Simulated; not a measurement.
# PtK2Br6, r2SCAN: a self-consistent calculation at fixed positions

Program: an electronic-structure code (development build), plane waves with its own PAW datasets. The cell is strained, with displaced atoms. It was generated, and needn't be a real material.

## Input

Lengths are in Å, energies in eV and positions fractional. Keys for the starting density, mixing and convergence are left out.

```yaml
crystal:
  lattice:
    - [0.035371, 5.256269, 5.173812]
    - [5.249739, 0.059868, 5.149314]
    - [5.279355, 5.261387, 0.030252]
  atoms:
    - { symbol: Pt, position: [0.005301, 0.003426, 0.994564] }
    - { symbol: K, position: [0.249857, 0.255037, 0.248652] }
    - { symbol: K, position: [0.750919, 0.744449, 0.746446] }
    - { symbol: Br, position: [0.757409, 0.24391, 0.240506] }
    - { symbol: Br, position: [0.246415, 0.757752, 0.237595] }
    - { symbol: Br, position: [0.241602, 0.752151, 0.756127] }
    - { symbol: Br, position: [0.767718, 0.238344, 0.754207] }
    - { symbol: Br, position: [0.24148, 0.243246, 0.755202] }
    - { symbol: Br, position: [0.764038, 0.757696, 0.250055] }
kpoints:
  mp_grid: { grid: [3, 3, 3], shift: [0.5, 0.5, 0.0] }
magnetization:
  spin_polarized: false
scf:
  occupations: { method: fermi_dirac }
  lower_state_search: "off"
hamiltonian:
  pseudopotentials: { kind: paw }
  xc: r2scan
basis:
  ecutwfc: 500
```

## Result

- Free energy: -32389.2178 eV per cell, -3598.8020 eV per atom (its zero depends on the PAW datasets)
- Energy extrapolated to zero smearing: -32389.2172 eV per cell
- Valence electrons: 78
- k-points at the start of the run: 14
- Spin: not polarised

Electrons near each atom are the smooth valence density's integral over a sphere (radii in Å: Pt 1.40, K 1.40, Br 1.40). The spheres may overlap, only waves up to 11 Å⁻¹ are summed, and the values aren't ionic charges.

| Atom | Electrons |
|---|---|
| Pt 1 | 16.92 |
| K 2 | 7.78 |
| K 3 | 7.78 |
| Br 4 | 6.06 |
| Br 5 | 6.08 |
| Br 6 | 6.05 |
| Br 7 | 6.09 |
| Br 8 | 6.12 |
| Br 9 | 6.09 |

Long-wave Fourier components of the smooth valence density, as the integral over the cell of the density times exp(-iG·r), in electrons:

| h k l | d, Å | Re | Im |
|---|---|---|---|
| 1 1 1 | 6.060 | 18.3 | -0.34 |
| 0 0 1 | 6.013 | 16.8 | 0.53 |
| 1 0 0 | 6.007 | 17.7 | -0.56 |
| 0 1 0 | 5.969 | 16.5 | -0.30 |
| 0 1 1 | 5.247 | 11.3 | -0.10 |
| 1 0 1 | 5.228 | 11.3 | -0.19 |
| 1 1 0 | 5.146 | 11.1 | -0.77 |
| 1 1 2 | 3.727 | 16.4 | -0.33 |
| 2 1 1 | 3.687 | 16.5 | 0.50 |
| 1 -1 0 | 3.681 | 16.4 | 0.21 |
| 1 2 1 | 3.676 | 16.3 | -0.29 |
| 1 0 -1 | 3.672 | 16.3 | -1.53 |
| 0 1 -1 | 3.648 | 16.3 | -0.85 |
| 1 2 2 | 3.172 | 11.0 | -0.20 |

This state isn't known to be the ground state.
